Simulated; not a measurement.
# Na2Se, r2SCAN with spin-orbit coupling: a self-consistent calculation at fixed positions

Program: an electronic-structure code (development build), plane waves with its own PAW datasets. The cell is strained, with displaced atoms. It was generated, and needn't be a real material.

## Input

Lengths are in Å, energies in eV and positions fractional. Keys for the starting density, mixing and convergence are left out.

```yaml
crystal:
  lattice:
    - [-0.020736, 3.503871, 3.537558]
    - [3.503666, 0.000219, 3.516603]
    - [3.49951, 3.478759, 0.004375]
  atoms:
    - { symbol: Na, position: [0.254801, 0.225901, 0.264497] }
    - { symbol: Na, position: [0.750332, 0.745811, 0.753678] }
    - { symbol: Se, position: [0.017627, 0.994328, 0.002759] }
kpoints:
  mp_grid: { grid: [5, 5, 5], shift: [0.0, 0.5, 0.5] }
magnetization:
  noncollinear: true
  spin_orbit: true
scf:
  occupations: { method: cold, width: 0.0789 }
hamiltonian:
  pseudopotentials: { kind: paw_fr }
  xc: r2scan
basis:
  ecutwfc: 500
```

## Result

- Free energy: -8455.6623 eV per cell, -2818.5541 eV per atom (its zero depends on the PAW datasets)
- Energy extrapolated to zero smearing: -8455.6623 eV per cell
- Valence electrons: 34
- k-points at the start of the run: 63
- Spin: spinor wavefunctions, with every site's spin moment under 0.01 μB

Electrons near each atom are the smooth valence density's integral over a sphere (radii in Å: Na 1.40, Se 1.40). The spheres may overlap, only waves up to 11 Å⁻¹ are summed, and the values aren't ionic charges.

| Atom | Electrons |
|---|---|
| Na 1 | 8.21 |
| Na 2 | 8.21 |
| Se 3 | 15.02 |

Long-wave Fourier components of the smooth valence density, as the integral over the cell of the density times exp(-iG·r), in electrons:

| h k l | d, Å | Re | Im |
|---|---|---|---|
| 1 0 0 | 4.078 | 12.7 | -1.44 |
| 1 1 1 | 4.046 | 12.7 | -1.21 |
| 0 1 0 | 4.046 | 13.9 | 0.54 |
| 0 0 1 | 4.039 | 12.5 | -0.19 |
| 1 1 0 | 3.525 | -2.00 | -1.93 |
| 0 1 1 | 3.512 | -2.02 | -0.23 |
| 1 0 1 | 3.491 | -2.09 | -0.51 |
| 1 0 -1 | 2.494 | 21.6 | -0.38 |
| 2 1 1 | 2.489 | 21.5 | -1.91 |
| 1 -1 0 | 2.485 | 21.4 | -2.65 |
| 1 2 1 | 2.482 | 21.5 | 0.74 |
| 0 1 -1 | 2.471 | 21.4 | 2.26 |
| 1 1 2 | 2.467 | 21.5 | -1.53 |
| 2 1 0 | 2.131 | 7.63 | -1.54 |

This state isn't known to be the ground state.
